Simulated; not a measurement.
# B2I6, PBE: a self-consistent calculation at fixed positions

Program: an electronic-structure code (development build), plane waves with its own PAW datasets. The cell matches entry 1511188 of the Crystallography Open Database, at 1.002 times its volume per atom.

## Input

Lengths are in Å, energies in eV and positions fractional. Keys for the starting density, mixing and convergence are left out.

```yaml
crystal:
  lattice:
    - [6.995566, 0.0, 0.0]
    - [-3.497783, 6.058341, 0.0]
    - [0.0, 0.0, 7.369115]
  atoms:
    - { symbol: B, position: [0.3333, 0.6667, 0.25] }
    - { symbol: B, position: [0.6666, 0.3333, 0.75] }
    - { symbol: I, position: [0.0393, 0.357, 0.25] }
    - { symbol: I, position: [0.6823, 0.0393, 0.75] }
    - { symbol: I, position: [0.643, 0.6823, 0.25] }
    - { symbol: I, position: [0.9607, 0.643, 0.75] }
    - { symbol: I, position: [0.3177, 0.9607, 0.25] }
    - { symbol: I, position: [0.357, 0.3177, 0.75] }
kpoints:
  mp_grid: { grid: [3, 3, 3], shift: [0.0, 0.0, 0.5] }
magnetization:
  spin_polarized: false
scf:
  occupations: { method: cold, width: 0.0444 }
  lower_state_search: "off"
hamiltonian:
  pseudopotentials: { kind: paw }
  xc: pbe
basis:
  ecutwfc: 420
```

## Result

- Free energy: -45389.5875 eV per cell, -5673.6984 eV per atom (its zero depends on the PAW datasets)
- Energy extrapolated to zero smearing: -45389.5875 eV per cell
- Valence electrons: 108
- k-points at the start of the run: 10
- Spin: not polarised

Electrons near each atom are the smooth valence density's integral over a sphere (radii in Å: B 1.15, I 1.40). The spheres may overlap, only waves up to 11 Å⁻¹ are summed, and the values aren't ionic charges.

| Atom | Electrons |
|---|---|
| B 1 | 2.86 |
| B 2 | 2.86 |
| I 3 | 15.15 |
| I 4 | 15.15 |
| I 5 | 15.15 |
| I 6 | 15.15 |
| I 7 | 15.15 |
| I 8 | 15.15 |

Long-wave Fourier components of the smooth valence density, as its integral over the cell times exp(-iG·r), in electrons:

| h k l | d, Å | Re | Im |
|---|---|---|---|
| 0 1 0 | 6.058 | -4.32 | 0.00 |
| 1 0 0 | 6.058 | -4.32 | 0.00 |
| 1 -1 0 | 6.058 | -4.32 | 0.00 |
| 0 1 1 | 4.680 | 13.5 | 0.00 |
| 0 1 -1 | 4.680 | -13.5 | 0.00 |
| 1 0 1 | 4.680 | -13.5 | 0.00 |
| 1 0 -1 | 4.680 | 13.5 | 0.00 |
| 1 -1 1 | 4.680 | 13.5 | 0.00 |
| 1 -1 -1 | 4.680 | -13.5 | 0.00 |
| 0 0 2 | 3.685 | -73.9 | 0.00 |
| 1 1 0 | 3.498 | -29.4 | 0.00 |
| 1 -2 0 | 3.498 | -29.4 | 0.00 |
| 2 -1 0 | 3.498 | -29.4 | 0.00 |
| 1 1 1 | 3.160 | -52.3 | 0.00 |

This state isn't known to be the ground state.
